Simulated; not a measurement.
# Se8Cu4Sm4, PBE: a self-consistent calculation at fixed positions

Program: an electronic-structure code (development build), plane waves with its own PAW datasets. The cell is strained, with displaced atoms. It was generated, and needn't be a real material.

## Input

Lengths are in Å, energies in eV and positions fractional. Keys for the starting density, mixing and convergence are left out.

```yaml
crystal:
  lattice:
    - [6.769236, -0.111975, 0.009216]
    - [-0.12402, 7.550321, -0.106389]
    - [-0.87993, -0.086419, 7.352288]
  atoms:
    - { symbol: Se, position: [0.040085, 0.391179, 0.272803] }
    - { symbol: Se, position: [0.923594, 0.921594, 0.21778] }
    - { symbol: Se, position: [0.908533, 0.621548, 0.705423] }
    - { symbol: Se, position: [0.07393, 0.110344, 0.778465] }
    - { symbol: Cu, position: [0.099141, 0.644957, 0.083378] }
    - { symbol: Cu, position: [0.924399, 0.184023, 0.459162] }
    - { symbol: Cu, position: [0.982055, 0.324872, 0.965833] }
    - { symbol: Cu, position: [0.048602, 0.855779, 0.566838] }
    - { symbol: Sm, position: [0.337868, 0.08066, 0.232107] }
    - { symbol: Sm, position: [0.728496, 0.546738, 0.337567] }
    - { symbol: Sm, position: [0.685754, 0.953478, 0.808873] }
    - { symbol: Sm, position: [0.250597, 0.432559, 0.708232] }
    - { symbol: Se, position: [0.575167, 0.305837, 0.968877] }
    - { symbol: Se, position: [0.427218, 0.767321, 0.510223] }
    - { symbol: Se, position: [0.437271, 0.74479, 0.98052] }
    - { symbol: Se, position: [0.596417, 0.269717, 0.50811] }
kpoints:
  mp_grid: { grid: [3, 3, 3], shift: [0.5, 0.5, 0.5] }
magnetization:
  spin_polarized: false
scf:
  occupations: { method: fermi_dirac }
  lower_state_search: "off"
hamiltonian:
  pseudopotentials: { kind: paw }
  xc: pbe
basis:
  ecutwfc: 420
```

## Result

- Free energy: -103229.7721 eV per cell, -6451.8608 eV per atom (its zero depends on the PAW datasets)
- Energy extrapolated to zero smearing: -103228.1570 eV per cell
- Valence electrons: 268
- k-points at the start of the run: 14
- Spin: not polarised

Electrons near each atom are the smooth valence density's integral over a sphere (radii in Å: Se 1.40, Cu 1.40, Sm 1.40). The spheres may overlap, only waves up to 11 Å⁻¹ are summed, and the values aren't ionic charges.

| Atom | Electrons |
|---|---|
| Se 1 | 15.37 |
| Se 2 | 15.03 |
| Se 3 | 15.15 |
| Se 4 | 15.26 |
| Cu 5 | 18.32 |
| Cu 6 | 18.64 |
| Cu 7 | 18.67 |
| Cu 8 | 18.49 |
| Sm 9 | 13.59 |
| Sm 10 | 13.77 |
| Sm 11 | 13.66 |
| Sm 12 | 13.68 |
| Se 13 | 15.00 |
| Se 14 | 14.99 |
| Se 15 | 15.02 |
| Se 16 | 15.17 |

Long-wave Fourier components of the smooth valence density, as its integral over the cell times exp(-iG·r), in electrons:

| h k l | d, Å | Re | Im |
|---|---|---|---|
| 0 1 0 | 7.545 | -4.99 | -9.23 |
| 0 0 1 | 7.351 | -5.94 | 4.43 |
| 1 0 0 | 6.719 | 51.3 | 2.70 |
| 0 1 -1 | 5.340 | -11.6 | -5.26 |
| 1 0 -1 | 5.280 | -5.36 | -7.76 |
| 0 1 1 | 5.194 | -17.4 | 3.16 |
| 1 -1 0 | 5.110 | -17.1 | 9.66 |
| 1 1 0 | 4.930 | 12.3 | -7.78 |
| 1 0 1 | 4.691 | -2.85 | -16.5 |
| 1 -1 -1 | 4.343 | -2.22 | 4.30 |
| 1 1 -1 | 4.309 | -9.77 | 4.06 |
| 1 -1 1 | 4.063 | -31.1 | 26.4 |
| 1 1 1 | 3.909 | -34.9 | 7.65 |
| 0 2 0 | 3.772 | -31.9 | 11.0 |

This state isn't known to be the ground state.
